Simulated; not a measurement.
# F6ZrPb, PBE: a self-consistent calculation at fixed positions

Program: an electronic-structure code (development build), plane waves with its own PAW datasets. The cell is a known structure type with other elements put in, then strained and with its atoms displaced. It was generated, and needn't be a real material.

## Input

Lengths are in Å, energies in eV and positions fractional. Keys for the starting density, mixing and convergence are left out.

```yaml
crystal:
  lattice:
    - [0.064245, 4.105097, 4.194021]
    - [4.157437, 0.021751, 4.236514]
    - [4.194482, 4.184635, -0.015294]
  atoms:
    - { symbol: F, position: [0.749258, 0.268702, 0.232932] }
    - { symbol: F, position: [0.256424, 0.746395, 0.241005] }
    - { symbol: F, position: [0.25492, 0.747849, 0.750608] }
    - { symbol: F, position: [0.75461, 0.249243, 0.755995] }
    - { symbol: F, position: [0.242356, 0.258302, 0.746897] }
    - { symbol: F, position: [0.752412, 0.746812, 0.259058] }
    - { symbol: Zr, position: [0.500485, 0.506165, 0.495491] }
    - { symbol: Pb, position: [0.99605, 0.991327, 0.007131] }
kpoints:
  mp_grid: { grid: [4, 4, 4], shift: [0.0, 0.0, 0.0] }
magnetization:
  spin_polarized: false
scf:
  occupations: { method: cold, width: 0.0499 }
  lower_state_search: "off"
hamiltonian:
  pseudopotentials: { kind: paw }
  xc: pbe
basis:
  ecutwfc: 420
```

## Result

- Free energy: -20945.1007 eV per cell, -2618.1376 eV per atom (its zero depends on the PAW datasets)
- Energy extrapolated to zero smearing: -20945.1007 eV per cell
- Valence electrons: 68
- k-points at the start of the run: 36
- Spin: not polarised

Electrons near each atom are the smooth valence density's integral over a sphere (radii in Å: F 0.96, Zr 1.40, Pb 1.40). The spheres may overlap, only waves up to 11 Å⁻¹ are summed, and the values aren't ionic charges.

| Atom | Electrons |
|---|---|
| F 1 | 6.77 |
| F 2 | 6.79 |
| F 3 | 6.78 |
| F 4 | 6.78 |
| F 5 | 6.73 |
| F 6 | 6.78 |
| Zr 7 | 10.08 |
| Pb 8 | 12.57 |

Long-wave Fourier components of the smooth valence density, as its integral over the cell times exp(-iG·r), in electrons:

| h k l | d, Å | Re | Im |
|---|---|---|---|
| 0 0 1 | 4.862 | 2.94 | -0.63 |
| 1 1 1 | 4.838 | 3.30 | 0.43 |
| 0 1 0 | 4.803 | 0.65 | 0.90 |
| 1 0 0 | 4.739 | 2.19 | 0.28 |
| 1 1 0 | 4.223 | 29.9 | -0.64 |
| 0 1 1 | 4.143 | 29.7 | -0.13 |
| 1 0 1 | 4.133 | 29.6 | 0.76 |
| 0 1 -1 | 2.974 | 2.08 | -0.84 |
| 1 2 1 | 2.967 | 2.21 | 1.48 |
| 1 1 2 | 2.962 | 2.20 | -0.80 |
| 1 0 -1 | 2.947 | 2.14 | 0.18 |
| 2 1 1 | 2.933 | 2.13 | 0.57 |
| 1 -1 0 | 2.891 | 2.07 | 0.43 |
| 1 1 -1 | 2.548 | 3.35 | 1.02 |

This state isn't known to be the ground state.
